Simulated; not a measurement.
# NaTaH3, a composed functional: a self-consistent calculation at fixed positions

Program: an electronic-structure code (development build), plane waves with its own PAW datasets. The cell is a known structure type with other elements put in, then strained and with its atoms displaced. It was generated, and needn't be a real material.

## Input

Lengths are in Å, energies in eV and positions fractional. Keys for the starting density, mixing and convergence are left out.

```yaml
crystal:
  lattice:
    - [3.52429, -0.006664, 0.113935]
    - [-0.006664, 3.48918, -0.068264]
    - [0.113935, -0.068264, 3.358465]
  atoms:
    - { symbol: Na, position: [0.530647, 0.521755, 0.493994] }
    - { symbol: Ta, position: [0.9966, 0.019852, 0.016628] }
    - { symbol: H, position: [0.955858, 0.996095, 0.523388] }
    - { symbol: H, position: [0.507961, 0.009282, 0.049483] }
    - { symbol: H, position: [0.029576, 0.461049, 0.031188] }
kpoints:
  mp_grid: { grid: [5, 5, 5], shift: [0.0, 0.0, 0.5] }
magnetization:
  spin_polarized: false
scf:
  occupations: { method: fermi_dirac }
  lower_state_search: "off"
hamiltonian:
  pseudopotentials: { kind: paw }
  xc:
    exchange: { pbe: { weight: 1.0, kappa: 0.625, mu: 0.1556 } }
    correlation: lda
basis:
  ecutwfc: 420
```

## Result

- Free energy: -11456.6224 eV per cell, -2291.3245 eV per atom (its zero depends on the PAW datasets)
- Energy extrapolated to zero smearing: -11456.5947 eV per cell
- Valence electrons: 25
- k-points at the start of the run: 63
- Spin: not polarised

Electrons near each atom are the smooth valence density's integral over a sphere (radii in Å: Na 1.40, Ta 1.40, H 0.66). The spheres may overlap, only waves up to 11 Å⁻¹ are summed, and the values aren't ionic charges.

| Atom | Electrons |
|---|---|
| Na 1 | 8.67 |
| Ta 2 | 11.83 |
| H 3 | 0.89 |
| H 4 | 0.83 |
| H 5 | 0.88 |

Long-wave Fourier components of the smooth valence density, as its integral over the cell times exp(-iG·r), in electrons:

| h k l | d, Å | Re | Im |
|---|---|---|---|
| 1 0 0 | 3.518 | 1.59 | 1.65 |
| 0 1 0 | 3.487 | 1.47 | -0.26 |
| 0 0 1 | 3.351 | 1.14 | -1.31 |
| 1 0 1 | 2.511 | 10.6 | -1.46 |
| 1 -1 0 | 2.479 | 10.5 | 0.85 |
| 1 1 0 | 2.474 | 10.1 | -2.29 |
| 0 1 -1 | 2.466 | 10.4 | -1.40 |
| 0 1 1 | 2.370 | 9.85 | -1.85 |
| 1 0 -1 | 2.350 | 9.85 | -1.15 |
| 1 -1 1 | 2.068 | -3.17 | 0.68 |
| 1 1 1 | 2.008 | -3.15 | 1.00 |
| 1 1 -1 | 1.973 | -2.94 | 1.44 |
| 1 -1 -1 | 1.925 | -3.39 | 1.06 |
| 2 0 0 | 1.759 | 8.28 | -1.66 |

This state isn't known to be the ground state.
